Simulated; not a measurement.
# Au3In3Lu3, PBE: a self-consistent calculation at fixed positions

Program: an electronic-structure code (development build), plane waves with its own PAW datasets. The cell is a known structure type with other elements put in, then strained and with its atoms displaced. It was generated, and needn't be a real material.

## Input

Lengths are in Å, energies in eV and positions fractional. Keys for the starting density, mixing and convergence are left out.

```yaml
crystal:
  lattice:
    - [3.839056, 6.677974, 0.00456]
    - [-3.839004, 6.677944, -0.018124]
    - [0.01212, -0.004184, 4.115785]
  atoms:
    - { symbol: Au, position: [0.976059, 0.032187, 0.453422] }
    - { symbol: Au, position: [0.351499, 0.321468, 0.013485] }
    - { symbol: Au, position: [0.667902, 0.642628, 0.972353] }
    - { symbol: In, position: [0.24494, 0.759339, 0.013504] }
    - { symbol: In, position: [0.77062, 0.006794, 0.018257] }
    - { symbol: In, position: [0.019918, 0.24941, 0.955575] }
    - { symbol: Lu, position: [0.581461, 0.356628, 0.487658] }
    - { symbol: Lu, position: [0.380244, 0.029203, 0.506083] }
    - { symbol: Lu, position: [0.994459, 0.541987, 0.500966] }
kpoints:
  mp_grid: { grid: [3, 3, 5], shift: [0.5, 0.5, 0.5] }
magnetization:
  spin_polarized: false
scf:
  occupations: { method: fermi_dirac }
  lower_state_search: "off"
hamiltonian:
  pseudopotentials: { kind: paw }
  xc: pbe
basis:
  ecutwfc: 420
```

## Result

- Free energy: -100442.9618 eV per cell, -11160.3291 eV per atom (its zero depends on the PAW datasets)
- Energy extrapolated to zero smearing: -100442.8924 eV per cell
- Valence electrons: 171
- k-points at the start of the run: 23
- Spin: not polarised

Electrons near each atom are the smooth valence density's integral over a sphere (radii in Å: Au 1.40, In 1.40, Lu 1.40). The spheres may overlap, only waves up to 11 Å⁻¹ are summed, and the values aren't ionic charges.

| Atom | Electrons |
|---|---|
| Au 1 | 18.10 |
| Au 2 | 18.00 |
| Au 3 | 17.81 |
| In 4 | 11.45 |
| In 5 | 11.64 |
| In 6 | 11.68 |
| Lu 7 | 22.87 |
| Lu 8 | 22.77 |
| Lu 9 | 22.76 |

Long-wave Fourier components of the smooth valence density, as its integral over the cell times exp(-iG·r), in electrons:

| h k l | d, Å | Re | Im |
|---|---|---|---|
| 1 1 0 | 6.678 | -5.49 | -0.52 |
| 1 0 0 | 6.657 | -2.25 | -1.41 |
| 0 1 0 | 6.656 | -2.96 | -22.0 |
| 0 0 1 | 4.116 | -16.8 | -2.83 |
| 2 1 0 | 3.851 | -2.67 | 10.7 |
| 1 2 0 | 3.851 | 28.6 | -15.0 |
| 1 -1 0 | 3.839 | 6.74 | -23.1 |
| 0 1 -1 | 3.510 | -4.51 | 18.2 |
| 1 0 1 | 3.507 | -6.70 | -0.44 |
| 1 1 -1 | 3.507 | -5.23 | 6.34 |
| 1 1 1 | 3.501 | 9.07 | -8.45 |
| 1 0 -1 | 3.494 | -5.51 | 1.93 |
| 0 1 1 | 3.491 | -7.61 | 9.71 |
| 2 2 0 | 3.339 | 25.4 | 22.6 |

This state isn't known to be the ground state.
